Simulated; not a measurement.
# Hf3B3H2O2MgC2, r2SCAN: a self-consistent calculation at fixed positions

Program: an electronic-structure code (development build), plane waves with its own PAW datasets. The cell is a stack of two films. It was generated, and needn't be a real material.

## Input

Lengths are in Å, energies in eV and positions fractional. Keys for the starting density, mixing and convergence are left out.

```yaml
crystal:
  lattice:
    - [2.964651, 0.000599, 0.004433]
    - [-1.482843, -2.571282, -0.00298]
    - [0.050531, 0.010048, 33.787458]
  atoms:
    - { symbol: Hf, position: [0.00956, 0.828768, 0.024639] }
    - { symbol: Hf, position: [0.334344, 0.472081, 0.115666] }
    - { symbol: Hf, position: [0.67772, 0.183699, 0.209367] }
    - { symbol: B, position: [0.670434, 0.161833, 0.068374] }
    - { symbol: B, position: [0.004186, 0.843853, 0.1639] }
    - { symbol: B, position: [0.346628, 0.507441, 0.257445] }
    - { symbol: H, position: [0.958245, 0.066648, 0.564637] }
    - { symbol: O, position: [0.947079, 0.052934, 0.58509] }
    - { symbol: Mg, position: [0.639056, 0.37652, 0.613779] }
    - { symbol: O, position: [0.314257, 0.737585, 0.642395] }
    - { symbol: H, position: [0.311572, 0.717236, 0.665051] }
    - { symbol: C, position: [0.615017, 0.362059, 0.72212] }
    - { symbol: C, position: [0.963267, 0.036813, 0.721896] }
kpoints:
  mp_grid: { grid: [7, 7, 1], shift: [0.0, 0.0, 0.5] }
magnetization:
  spin_polarized: false
scf:
  occupations: { method: fermi_dirac }
  lower_state_search: "off"
hamiltonian:
  pseudopotentials: { kind: paw }
  xc: r2scan
basis:
  ecutwfc: 500
```

## Result

- Free energy: -51258.3372 eV per cell, -3942.9490 eV per atom (its zero depends on the PAW datasets)
- Energy extrapolated to zero smearing: -51258.2749 eV per cell
- Valence electrons: 119
- k-points at the start of the run: 25
- Spin: not polarised

Electrons near each atom are the smooth valence density's integral over a sphere (radii in Å: Hf 1.40, B 1.15, H 0.66, O 0.95, Mg 1.40, C 1.06). The spheres may overlap, only waves up to 11 Å⁻¹ are summed, and the values aren't ionic charges.

| Atom | Electrons |
|---|---|
| Hf 1 | 24.37 |
| Hf 2 | 24.53 |
| Hf 3 | 24.57 |
| B 4 | 3.16 |
| B 5 | 3.06 |
| B 6 | 2.38 |
| H 7 | 2.13 |
| O 8 | 6.30 |
| Mg 9 | 10.52 |
| O 10 | 6.21 |
| H 11 | 1.78 |
| C 12 | 3.61 |
| C 13 | 3.61 |

Long-wave Fourier components of the smooth valence density, as its integral over the cell times exp(-iG·r), in electrons:

| h k l | d, Å | Re | Im |
|---|---|---|---|
| 0 0 1 | 33.787 | 36.3 | -29.7 |
| 0 0 2 | 16.894 | -1.54 | -75.4 |
| 0 0 3 | 11.262 | 4.21 | -2.83 |
| 0 0 4 | 8.447 | -2.94 | -0.47 |
| 0 0 5 | 6.758 | 27.2 | -16.9 |
| 0 0 6 | 5.631 | -6.05 | -13.4 |
| 0 0 7 | 4.827 | -0.72 | -16.4 |
| 0 0 8 | 4.223 | 22.9 | 16.5 |
| 0 0 9 | 3.754 | 22.1 | -11.3 |
| 0 0 10 | 3.379 | 26.7 | -49.2 |
| 0 0 11 | 3.072 | -5.63 | -44.0 |
| 0 0 12 | 2.816 | -34.1 | -22.1 |
| 0 0 13 | 2.599 | -26.8 | -1.70 |
| 0 1 0 | 2.571 | -1.56 | -6.77 |

This state isn't known to be the ground state.
